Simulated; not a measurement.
# PaNa3F8, r2SCAN: a self-consistent calculation at fixed positions

Program: an electronic-structure code (development build), plane waves with its own PAW datasets. The cell is disordered. It was generated, and needn't be a real material.

## Input

Lengths are in Å, energies in eV and positions fractional. Keys for the starting density, mixing and convergence are left out.

```yaml
crystal:
  lattice:
    - [5.93769, 0.171761, -1.320262]
    - [-0.763318, 5.628911, 0.045827]
    - [0.361615, 0.896783, 5.050237]
  atoms:
    - { symbol: Pa, position: [0.345094, 0.598056, 0.365754] }
    - { symbol: Na, position: [0.761332, 0.036386, 0.254091] }
    - { symbol: Na, position: [0.695707, 0.57612, 0.926495] }
    - { symbol: Na, position: [0.415864, 0.042978, 0.736976] }
    - { symbol: F, position: [0.068312, 0.850523, 0.01122] }
    - { symbol: F, position: [0.161828, 0.011295, 0.302729] }
    - { symbol: F, position: [0.100138, 0.604449, 0.812188] }
    - { symbol: F, position: [0.115779, 0.285152, 0.085105] }
    - { symbol: F, position: [0.893487, 0.254437, 0.848845] }
    - { symbol: F, position: [0.929924, 0.89263, 0.699544] }
    - { symbol: F, position: [0.151976, 0.32873, 0.757536] }
    - { symbol: F, position: [0.914284, 0.627836, 0.341875] }
kpoints:
  mp_grid: { grid: [3, 3, 4], shift: [0.0, 0.0, 0.5] }
magnetization:
  spin_polarized: false
scf:
  occupations: { method: fermi_dirac }
  lower_state_search: "off"
hamiltonian:
  pseudopotentials: { kind: paw }
  xc: r2scan
basis:
  ecutwfc: 500
```

## Result

- Free energy: -24584.8460 eV per cell, -2048.7372 eV per atom (its zero depends on the PAW datasets)
- Energy extrapolated to zero smearing: -24584.6388 eV per cell
- Valence electrons: 96
- k-points at the start of the run: 18
- Spin: not polarised

Electrons near each atom are the smooth valence density's integral over a sphere (radii in Å: Pa 1.40, Na 1.40, F 0.96). The spheres may overlap, only waves up to 11 Å⁻¹ are summed, and the values aren't ionic charges.

| Atom | Electrons |
|---|---|
| Pa 1 | 9.45 |
| Na 2 | 8.26 |
| Na 3 | 8.32 |
| Na 4 | 8.25 |
| F 5 | 6.62 |
| F 6 | 6.65 |
| F 7 | 6.62 |
| F 8 | 6.71 |
| F 9 | 6.70 |
| F 10 | 6.64 |
| F 11 | 6.71 |
| F 12 | 6.67 |

Long-wave Fourier components of the smooth valence density, as its integral over the cell times exp(-iG·r), in electrons:

| h k l | d, Å | Re | Im |
|---|---|---|---|
| 1 0 0 | 6.005 | 26.5 | -7.95 |
| 0 1 0 | 5.577 | 2.04 | 4.01 |
| 0 0 1 | 5.027 | 11.2 | 5.71 |
| 1 -1 0 | 4.267 | 4.06 | 1.22 |
| 1 0 -1 | 4.114 | 7.74 | 2.00 |
| 0 1 1 | 4.070 | 2.12 | -9.00 |
| 1 1 0 | 3.927 | -3.70 | 1.44 |
| 1 -1 -1 | 3.653 | -1.97 | 4.05 |
| 1 0 1 | 3.639 | 10.7 | 5.09 |
| 0 1 -1 | 3.470 | -9.09 | -1.24 |
| 1 1 1 | 3.142 | 2.02 | -18.7 |
| 1 1 -1 | 3.049 | -2.03 | 1.44 |
| 2 0 0 | 3.002 | -1.69 | -2.75 |
| 1 -1 1 | 2.961 | 5.29 | -5.91 |

This state isn't known to be the ground state.
